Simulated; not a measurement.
# BaMoP2O8, PBE: a self-consistent calculation at fixed positions

Program: an electronic-structure code (development build), plane waves with its own PAW datasets. The cell is strained, with displaced atoms. It was generated, and needn't be a real material.

## Input

Lengths are in Å, energies in eV and positions fractional. Keys for the starting density, mixing and convergence are left out.

```yaml
crystal:
  lattice:
    - [4.073346, 2.610101, -0.035993]
    - [4.049946, -2.573682, 0.021267]
    - [0.658055, 0.087424, -7.845055]
  atoms:
    - { symbol: Ba, position: [0.009238, 0.99957, 0.989974] }
    - { symbol: Mo, position: [0.00821, 0.985551, 0.498968] }
    - { symbol: P, position: [0.655999, 0.619257, 0.704545] }
    - { symbol: P, position: [0.370725, 0.365063, 0.29325] }
    - { symbol: O, position: [0.287336, 0.759614, 0.686601] }
    - { symbol: O, position: [0.236544, 0.728076, 0.306763] }
    - { symbol: O, position: [0.722656, 0.240388, 0.298076] }
    - { symbol: O, position: [0.771477, 0.275487, 0.678909] }
    - { symbol: O, position: [0.781985, 0.754748, 0.554632] }
    - { symbol: O, position: [0.23525, 0.213256, 0.438141] }
    - { symbol: O, position: [0.672635, 0.700473, 0.879647] }
    - { symbol: O, position: [0.313425, 0.319084, 0.102193] }
kpoints:
  mp_grid: { grid: [4, 4, 3], shift: [0.5, 0.5, 0.0] }
magnetization:
  spin_polarized: false
scf:
  occupations: { method: fermi_dirac }
  lower_state_search: "off"
hamiltonian:
  pseudopotentials: { kind: paw }
  xc: pbe
basis:
  ecutwfc: 420
```

## Result

- Free energy: -16963.5029 eV per cell, -1413.6252 eV per atom (its zero depends on the PAW datasets)
- Energy extrapolated to zero smearing: -16963.3737 eV per cell
- Valence electrons: 82
- k-points at the start of the run: 24
- Spin: not polarised

Electrons near each atom are the smooth valence density's integral over a sphere (radii in Å: Ba 1.40, Mo 1.40, P 1.39, O 0.95). The spheres may overlap, only waves up to 11 Å⁻¹ are summed, and the values aren't ionic charges.

| Atom | Electrons |
|---|---|
| Ba 1 | 7.34 |
| Mo 2 | 13.52 |
| P 3 | 9.88 |
| P 4 | 9.04 |
| O 5 | 5.86 |
| O 6 | 5.91 |
| O 7 | 5.89 |
| O 8 | 5.98 |
| O 9 | 6.01 |
| O 10 | 5.96 |
| O 11 | 5.93 |
| O 12 | 5.79 |

Long-wave Fourier components of the smooth valence density, as its integral over the cell times exp(-iG·r), in electrons:

| h k l | d, Å | Re | Im |
|---|---|---|---|
| 0 0 1 | 7.842 | -16.9 | 0.26 |
| 1 0 0 | 4.379 | 8.32 | -0.82 |
| 0 1 0 | 4.351 | 8.44 | 1.14 |
| 1 1 0 | 4.047 | 17.2 | -0.91 |
| 1 0 1 | 3.933 | -21.1 | -0.17 |
| 0 0 2 | 3.921 | 4.84 | -0.19 |
| 0 1 1 | 3.850 | -20.4 | -1.41 |
| 0 1 -1 | 3.761 | 5.98 | -1.10 |
| 1 1 1 | 3.728 | 5.20 | 0.04 |
| 1 0 -1 | 3.722 | 4.70 | -0.57 |
| 1 1 -1 | 3.477 | -19.5 | 1.24 |
| 1 0 2 | 3.020 | 13.6 | -1.64 |
| 0 1 2 | 2.953 | 11.2 | 1.98 |
| 1 1 2 | 2.944 | -5.46 | -0.17 |

This state isn't known to be the ground state.
